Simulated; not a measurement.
# Pu, a composed functional: a self-consistent calculation at fixed positions

Program: an electronic-structure code (development build), plane waves with its own PAW datasets. The cell is a known structure type with other elements put in, at an estimated volume. It was generated, and needn't be a real material.

## Input

Lengths are in Å, energies in eV and positions fractional. Keys for the starting density, mixing and convergence are left out.

```yaml
crystal:
  lattice:
    - [-1.931801, 1.931801, 1.931801]
    - [1.931801, -1.931801, 1.931801]
    - [1.931801, 1.931801, -1.931801]
  atoms:
    - { symbol: Pu, position: [0.0, 0.0, 0.0] }
kpoints:
  mp_grid: { grid: [7, 7, 7], shift: [0.0, 0.0, 0.0] }
magnetization:
  spin_polarized: false
scf:
  occupations: { method: cold, width: 0.124 }
  lower_state_search: "off"
hamiltonian:
  pseudopotentials: { kind: paw }
  xc: { exchange: slater, correlation: lda }
basis:
  ecutwfc: 420
```

## Result

- Free energy: -14675.3622 eV per cell, -14675.3622 eV per atom (its zero depends on the PAW datasets)
- Energy extrapolated to zero smearing: -14675.3614 eV per cell
- Valence electrons: 16
- k-points at the start of the run: 20
- Spin: not polarised

Electrons near each atom are the smooth valence density's integral over a sphere (radii in Å: Pu 1.40). The spheres may overlap, only waves up to 11 Å⁻¹ are summed, and the values aren't ionic charges.

| Atom | Electrons |
|---|---|
| Pu 1 | 13.28 |

Long-wave Fourier components of the smooth valence density, as the integral over the cell of the density times exp(-iG·r), in electrons:

| h k l | d, Å | Re | Im |
|---|---|---|---|
| 0 0 1 | 2.732 | 6.41 | 0.00 |
| 0 1 0 | 2.732 | 6.41 | 0.00 |
| 0 1 -1 | 2.732 | 6.41 | 0.00 |
| 1 0 0 | 2.732 | 6.41 | 0.00 |
| 1 0 -1 | 2.732 | 6.41 | 0.00 |
| 1 -1 0 | 2.732 | 6.41 | 0.00 |
| 1 1 -1 | 1.932 | 3.17 | 0.00 |
| 1 -1 1 | 1.932 | 3.17 | 0.00 |
| 1 -1 -1 | 1.932 | 3.17 | 0.00 |
| 0 1 1 | 1.577 | 1.48 | 0.00 |
| 0 1 -2 | 1.577 | 1.48 | 0.00 |
| 0 2 -1 | 1.577 | 1.48 | 0.00 |
| 1 0 1 | 1.577 | 1.48 | 0.00 |
| 1 0 -2 | 1.577 | 1.48 | 0.00 |

This state isn't known to be the ground state.
